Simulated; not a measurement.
# Rh3BCe, r2SCAN: a self-consistent calculation at fixed positions

Program: an electronic-structure code (development build), plane waves with its own PAW datasets. The cell is a known structure type with other elements put in, at an estimated volume. It was generated, and needn't be a real material.

## Input

Lengths are in Å, energies in eV and positions fractional. Keys for the starting density, mixing and convergence are left out.

```yaml
crystal:
  lattice:
    - [3.958834, 0.0, 0.0]
    - [0.0, 3.958834, 0.0]
    - [0.0, 0.0, 5.017804]
  atoms:
    - { symbol: Rh, position: [0.5, 0.5, 0.1201] }
    - { symbol: B, position: [0.5, 0.5, 0.68] }
    - { symbol: Rh, position: [0.0, 0.5, 0.5209] }
    - { symbol: Rh, position: [0.5, 0.0, 0.5209] }
    - { symbol: Ce, position: [0.0, 0.0, 0.0] }
kpoints:
  mp_grid: { grid: [5, 5, 4], shift: [0.0, 0.0, 0.0] }
magnetization:
  spin_polarized: false
scf:
  occupations: { method: fermi_dirac }
  lower_state_search: standard
hamiltonian:
  pseudopotentials: { kind: paw }
  xc: r2scan
basis:
  ecutwfc: 500
```

## Result

- Free energy: -25995.4111 eV per cell, -5199.0822 eV per atom (its zero depends on the PAW datasets)
- Energy extrapolated to zero smearing: -25995.3376 eV per cell
- Valence electrons: 66
- k-points at the start of the run: 18
- Spin: not polarised

Electrons near each atom are the smooth valence density's integral over a sphere (radii in Å: Rh 1.40, B 1.15, Ce 1.40). The spheres may overlap, only waves up to 11 Å⁻¹ are summed, and the values aren't ionic charges.

| Atom | Electrons |
|---|---|
| Rh 1 | 16.44 |
| B 2 | 3.07 |
| Rh 3 | 16.47 |
| Rh 4 | 16.47 |
| Ce 5 | 9.37 |

Long-wave Fourier components of the smooth valence density, as its integral over the cell times exp(-iG·r), in electrons:

| h k l | d, Å | Re | Im |
|---|---|---|---|
| 0 0 1 | 5.018 | -10.7 | -3.96 |
| 0 1 0 | 3.959 | -8.18 | 0.00 |
| 1 0 0 | 3.959 | -8.18 | 0.00 |
| 0 1 1 | 3.108 | -2.73 | 6.25 |
| 0 1 -1 | 3.108 | -2.73 | -6.25 |
| 1 0 1 | 3.108 | -2.73 | 6.25 |
| 1 0 -1 | 3.108 | -2.73 | -6.25 |
| 1 1 0 | 2.799 | -4.92 | 0.00 |
| 1 -1 0 | 2.799 | -4.92 | 0.00 |
| 0 0 2 | 2.509 | 20.4 | -14.5 |
| 1 1 1 | 2.445 | 26.2 | -7.48 |
| 1 1 -1 | 2.445 | 26.2 | 7.48 |
| 1 -1 1 | 2.445 | 26.2 | -7.48 |
| 1 -1 -1 | 2.445 | 26.2 | 7.48 |

This state isn't known to be the ground state.
